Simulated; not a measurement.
# Sr2Ni2O4, PBE0: a self-consistent calculation at fixed positions

Program: an electronic-structure code (development build), plane waves with its own PAW datasets. The cell matches entry 2002309 of the Crystallography Open Database, at 1.027 times its volume per atom.

## Input

Lengths are in Å, energies in eV and positions fractional. Keys for the starting density, mixing and convergence are left out.

```yaml
crystal:
  lattice:
    - [3.612782, 0.0, 0.0]
    - [1.806391, -8.253607, 0.0]
    - [0.0, 0.0, -3.949746]
  atoms:
    - { symbol: Sr, position: [0.331, 0.338, 0.75] }
    - { symbol: Sr, position: [0.669, 0.662, 0.25] }
    - { symbol: Ni, position: [0.061, 0.878, 0.75] }
    - { symbol: Ni, position: [0.939, 0.122, 0.25] }
    - { symbol: O, position: [0.945, 0.11, 0.75] }
    - { symbol: O, position: [0.055, 0.89, 0.25] }
    - { symbol: O, position: [0.181, 0.638, 0.75] }
    - { symbol: O, position: [0.819, 0.362, 0.25] }
kpoints:
  mp_grid: { grid: [3, 1, 3], shift: [0, 0, 0] }
magnetization:
  spin_polarized: false
scf:
  occupations: { method: methfessel_paxton, width: 0.0155 }
hamiltonian:
  pseudopotentials: { kind: paw }
  xc: pbe0
basis:
  ecutwfc: 420
```

## Result

The hybrid ran on the mesh above. Its free energy and density were then corrected to a 5×2×5 mesh, by adding the change that a PBE run showed between the two meshes.

- Free energy: -21043.6399 eV per cell, -2630.4550 eV per atom (its zero depends on the PAW datasets)
- Valence electrons: 80
- k-points at the start of the run: 4
- Spin: not polarised

Electrons near each atom are the smooth valence density's integral over a sphere (radii in Å: Sr 1.40, Ni 1.38, O 0.95). The spheres may overlap, only waves up to 11 Å⁻¹ are summed, and the values aren't ionic charges.

| Atom | Electrons |
|---|---|
| Sr 1 | 8.10 |
| Sr 2 | 8.10 |
| Ni 3 | 17.91 |
| Ni 4 | 17.91 |
| O 5 | 5.72 |
| O 6 | 5.72 |
| O 7 | 5.66 |
| O 8 | 5.66 |

Long-wave Fourier components of the smooth valence density, as its integral over the cell times exp(-iG·r), in electrons:

| h k l | d, Å | Re | Im |
|---|---|---|---|
| 0 1 0 | 8.254 | 16.9 | 0.00 |
| 0 2 0 | 4.127 | -4.30 | 0.00 |
| 0 1 1 | 3.563 | -12.0 | 0.00 |
| 0 1 -1 | 3.563 | 12.0 | 0.00 |
| 1 0 0 | 3.529 | 34.7 | 0.00 |
| 1 1 0 | 3.529 | 34.7 | 0.00 |
| 1 2 0 | 3.020 | 16.1 | 0.00 |
| 1 -1 0 | 3.020 | 16.1 | 0.00 |
| 0 2 1 | 2.853 | -16.9 | 0.00 |
| 0 2 -1 | 2.853 | 16.9 | 0.00 |
| 0 3 0 | 2.751 | -5.64 | 0.00 |
| 1 0 1 | 2.632 | 21.1 | 0.00 |
| 1 0 -1 | 2.632 | -21.1 | 0.00 |
| 1 1 1 | 2.632 | -21.1 | 0.00 |

This state isn't known to be the ground state.
